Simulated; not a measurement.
# Cu2Nb4S7Se, r2SCAN: a self-consistent calculation at fixed positions

Program: an electronic-structure code (development build), plane waves with its own PAW datasets. The cell is a crystal's, with a point defect. It was generated, and needn't be a real material.

## Input

Lengths are in Å, energies in eV and positions fractional. Keys for the starting density, mixing and convergence are left out.

```yaml
crystal:
  lattice:
    - [0.011623, 5.176061, 5.178011]
    - [5.174516, 0.021618, 5.168016]
    - [5.206652, 5.198203, -0.010518]
  atoms:
    - { symbol: Cu, position: [0.132758, 0.120877, 0.117675] }
    - { symbol: Cu, position: [0.872002, 0.879699, 0.879671] }
    - { symbol: Nb, position: [0.495058, 0.493899, 0.51003] }
    - { symbol: Nb, position: [0.995607, 0.501456, 0.479794] }
    - { symbol: Nb, position: [0.504006, 0.497294, 0.998072] }
    - { symbol: Nb, position: [0.490748, 0.990566, 0.507965] }
    - { symbol: S, position: [0.261395, 0.260018, 0.252362] }
    - { symbol: S, position: [0.259274, 0.738164, 0.750331] }
    - { symbol: Se, position: [0.252527, 0.240127, 0.736569] }
    - { symbol: S, position: [0.752552, 0.276011, 0.740927] }
    - { symbol: S, position: [0.720068, 0.276388, 0.251407] }
    - { symbol: S, position: [0.743703, 0.756048, 0.734029] }
    - { symbol: S, position: [0.240443, 0.749469, 0.247972] }
    - { symbol: S, position: [0.756856, 0.75168, 0.245212] }
kpoints:
  mp_grid: { grid: [3, 3, 3], shift: [0.5, 0.5, 0.0] }
magnetization:
  spin_polarized: false
scf:
  occupations: { method: fermi_dirac }
  lower_state_search: "off"
hamiltonian:
  pseudopotentials: { kind: paw }
  xc: r2scan
basis:
  ecutwfc: 500
```

## Result

- Free energy: -43348.5866 eV per cell, -3096.3276 eV per atom (its zero depends on the PAW datasets)
- Energy extrapolated to zero smearing: -43348.4560 eV per cell
- Valence electrons: 148
- k-points at the start of the run: 14
- Spin: not polarised

Electrons near each atom are the smooth valence density's integral over a sphere (radii in Å: Cu 1.40, Nb 1.40, S 1.32, Se 1.40). The spheres may overlap, only waves up to 11 Å⁻¹ are summed, and the values aren't ionic charges.

| Atom | Electrons |
|---|---|
| Cu 1 | 18.65 |
| Cu 2 | 18.67 |
| Nb 3 | 11.22 |
| Nb 4 | 11.31 |
| Nb 5 | 11.27 |
| Nb 6 | 11.29 |
| S 7 | 5.55 |
| S 8 | 5.52 |
| Se 9 | 15.38 |
| S 10 | 5.56 |
| S 11 | 5.50 |
| S 12 | 5.46 |
| S 13 | 5.47 |
| S 14 | 5.51 |

Long-wave Fourier components of the smooth valence density, as its integral over the cell times exp(-iG·r), in electrons:

| h k l | d, Å | Re | Im |
|---|---|---|---|
| 0 0 1 | 6.006 | 2.66 | 9.55 |
| 1 1 1 | 5.990 | 1.33 | -6.96 |
| 1 0 0 | 5.972 | 1.30 | -10.2 |
| 0 1 0 | 5.957 | 3.05 | -9.15 |
| 0 1 1 | 5.185 | 11.4 | 2.80 |
| 1 1 0 | 5.178 | -9.48 | -0.89 |
| 1 0 1 | 5.176 | 9.51 | -1.01 |
| 1 1 2 | 3.679 | -22.6 | -0.04 |
| 1 0 -1 | 3.671 | 22.6 | 2.54 |
| 0 1 -1 | 3.661 | 22.5 | -1.24 |
| 2 1 1 | 3.661 | -40.1 | 0.72 |
| 1 2 1 | 3.657 | -39.9 | -2.80 |
| 1 -1 0 | 3.648 | 40.1 | -3.41 |
| 0 1 2 | 3.136 | -33.2 | 6.09 |

This state isn't known to be the ground state.
